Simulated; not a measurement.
# Sr4Fe8As8, PBE: a self-consistent calculation at fixed positions

Program: an electronic-structure code (development build), plane waves with its own PAW datasets. The cell is a slab in vacuum. It was generated, and needn't be a real material.

## Input

Lengths are in Å, energies in eV and positions fractional. Keys for the starting density, mixing and convergence are left out.

```yaml
crystal:
  lattice:
    - [3.969615, 0.0, 0.0]
    - [-0.002912, -3.939368, 0.0]
    - [0.0, 0.0, 36.210179]
  atoms:
    - { symbol: Sr, position: [0.44151, 0.473686, 0.149642] }
    - { symbol: Sr, position: [0.892329, 0.909957, 0.33016] }
    - { symbol: Sr, position: [0.361578, 0.505583, 0.498975] }
    - { symbol: Sr, position: [0.780744, 0.986405, 0.675386] }
    - { symbol: Fe, position: [0.925509, 0.445312, 0.063324] }
    - { symbol: Fe, position: [0.36339, 0.902254, 0.244357] }
    - { symbol: Fe, position: [0.855969, 0.480637, 0.418684] }
    - { symbol: Fe, position: [0.317534, 0.961072, 0.58938] }
    - { symbol: Fe, position: [0.410065, 0.896801, 0.066239] }
    - { symbol: Fe, position: [0.923295, 0.42828, 0.236807] }
    - { symbol: Fe, position: [0.306544, 0.982087, 0.419842] }
    - { symbol: Fe, position: [0.746054, 0.46526, 0.59341] }
    - { symbol: As, position: [0.427016, 0.495087, 0.025081] }
    - { symbol: As, position: [0.876563, 0.962421, 0.200969] }
    - { symbol: As, position: [0.359912, 0.448243, 0.381626] }
    - { symbol: As, position: [0.804061, 0.072896, 0.55299] }
    - { symbol: As, position: [0.892565, 0.893208, 0.102875] }
    - { symbol: As, position: [0.350155, 0.421945, 0.277093] }
    - { symbol: As, position: [0.823235, 0.946953, 0.446773] }
    - { symbol: As, position: [0.292284, 0.498723, 0.635361] }
kpoints:
  mp_grid: { grid: [5, 5, 1], shift: [0.0, 0.5, 0.0] }
magnetization:
  spin_polarized: false
scf:
  occupations: { method: fermi_dirac }
  lower_state_search: "off"
hamiltonian:
  pseudopotentials: { kind: paw }
  xc: pbe
basis:
  ecutwfc: 420
```

## Result

- Free energy: -88874.9638 eV per cell, -4443.7482 eV per atom (its zero depends on the PAW datasets)
- Energy extrapolated to zero smearing: -88874.5932 eV per cell
- Valence electrons: 288
- k-points at the start of the run: 13
- Spin: not polarised

Electrons near each atom are the smooth valence density's integral over a sphere (radii in Å: Sr 1.40, Fe 1.40, As 1.40). The spheres may overlap, only waves up to 11 Å⁻¹ are summed, and the values aren't ionic charges.

| Atom | Electrons |
|---|---|
| Sr 1 | 8.05 |
| Sr 2 | 8.00 |
| Sr 3 | 8.03 |
| Sr 4 | 8.05 |
| Fe 5 | 15.78 |
| Fe 6 | 15.86 |
| Fe 7 | 16.21 |
| Fe 8 | 15.66 |
| Fe 9 | 15.90 |
| Fe 10 | 15.91 |
| Fe 11 | 16.19 |
| Fe 12 | 15.87 |
| As 13 | 14.17 |
| As 14 | 14.27 |
| As 15 | 14.32 |
| As 16 | 14.37 |
| As 17 | 14.38 |
| As 18 | 14.43 |
| As 19 | 14.83 |
| As 20 | 14.22 |

Long-wave Fourier components of the smooth valence density, as its integral over the cell times exp(-iG·r), in electrons:

| h k l | d, Å | Re | Im |
|---|---|---|---|
| 0 0 1 | 36.210 | -57.2 | -89.8 |
| 0 0 2 | 18.105 | 30.6 | -59.8 |
| 0 0 3 | 12.070 | 17.3 | -5.17 |
| 0 0 4 | 9.053 | -16.9 | -18.4 |
| 0 0 5 | 7.242 | 49.4 | -78.4 |
| 0 0 6 | 6.035 | -91.8 | -17.6 |
| 0 0 7 | 5.173 | 5.71 | 11.2 |
| 0 0 8 | 4.526 | -21.3 | 0.54 |
| 0 0 9 | 4.023 | -0.20 | -2.31 |
| 1 0 0 | 3.970 | -3.51 | -0.84 |
| 1 0 1 | 3.946 | -5.10 | -11.5 |
| 1 0 -1 | 3.946 | 6.04 | 6.76 |
| 0 1 0 | 3.939 | -6.74 | 7.52 |
| 0 1 1 | 3.916 | -1.86 | 12.7 |

This state isn't known to be the ground state.
